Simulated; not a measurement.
# B3BiO6, r2SCAN: a self-consistent calculation at fixed positions

Program: an electronic-structure code (development build), plane waves with its own PAW datasets. The cell is strained, with displaced atoms. It was generated, and needn't be a real material.

## Input

Lengths are in Å, energies in eV and positions fractional. Keys for the starting density, mixing and convergence are left out.

```yaml
crystal:
  lattice:
    - [3.521127, 2.452281, -0.00965]
    - [3.530286, -2.465335, -0.010724]
    - [1.754361, -0.004563, -6.187328]
  atoms:
    - { symbol: B, position: [0.705758, 0.295646, 0.506572] }
    - { symbol: B, position: [0.315167, 0.189808, 0.308319] }
    - { symbol: B, position: [0.804784, 0.695492, 0.689616] }
    - { symbol: Bi, position: [0.006883, 0.989726, 0.00025] }
    - { symbol: O, position: [0.385922, 0.313559, 0.453642] }
    - { symbol: O, position: [0.692413, 0.603224, 0.546908] }
    - { symbol: O, position: [0.497048, 0.086977, 0.120435] }
    - { symbol: O, position: [0.928469, 0.511477, 0.872439] }
    - { symbol: O, position: [0.794653, 0.03542, 0.676799] }
    - { symbol: O, position: [0.974961, 0.201333, 0.311057] }
kpoints:
  mp_grid: { grid: [5, 5, 3], shift: [0.5, 0.5, 0.5] }
magnetization:
  spin_polarized: false
scf:
  occupations: { method: gaussian, width: 0.0332 }
  lower_state_search: "off"
hamiltonian:
  pseudopotentials: { kind: paw }
  xc: r2scan
basis:
  ecutwfc: 500
```

## Result

- Free energy: -16299.2159 eV per cell, -1629.9216 eV per atom (its zero depends on the PAW datasets)
- Energy extrapolated to zero smearing: -16299.2159 eV per cell
- Valence electrons: 60
- k-points at the start of the run: 38
- Spin: not polarised

Electrons near each atom are the smooth valence density's integral over a sphere (radii in Å: B 1.15, Bi 1.40, O 0.95). The spheres may overlap, only waves up to 11 Å⁻¹ are summed, and the values aren't ionic charges.

| Atom | Electrons |
|---|---|
| B 1 | 5.48 |
| B 2 | 5.45 |
| B 3 | 5.40 |
| Bi 4 | 12.72 |
| O 5 | 6.09 |
| O 6 | 6.14 |
| O 7 | 5.95 |
| O 8 | 5.93 |
| O 9 | 6.07 |
| O 10 | 5.98 |

Long-wave Fourier components of the smooth valence density, as the integral over the cell of the density times exp(-iG·r), in electrons:

| h k l | d, Å | Re | Im |
|---|---|---|---|
| 0 0 1 | 6.182 | 0.96 | 0.07 |
| 0 1 0 | 3.987 | 9.14 | -10.9 |
| 1 0 0 | 3.974 | 9.58 | 10.5 |
| 0 1 1 | 3.630 | 2.04 | -1.00 |
| 1 0 1 | 3.619 | 1.90 | 0.74 |
| 1 1 1 | 3.392 | 0.99 | 0.29 |
| 1 1 0 | 3.389 | 0.25 | 0.73 |
| 0 1 -1 | 3.127 | 20.0 | 8.44 |
| 1 0 -1 | 3.122 | 19.7 | -8.20 |
| 0 0 2 | 3.091 | 9.24 | -0.62 |
| 1 1 2 | 2.681 | 9.09 | 0.01 |
| 1 1 -1 | 2.677 | 4.04 | 0.57 |
| 0 1 2 | 2.661 | 3.59 | -6.82 |
| 1 0 2 | 2.656 | 4.55 | 6.96 |

This state isn't known to be the ground state.
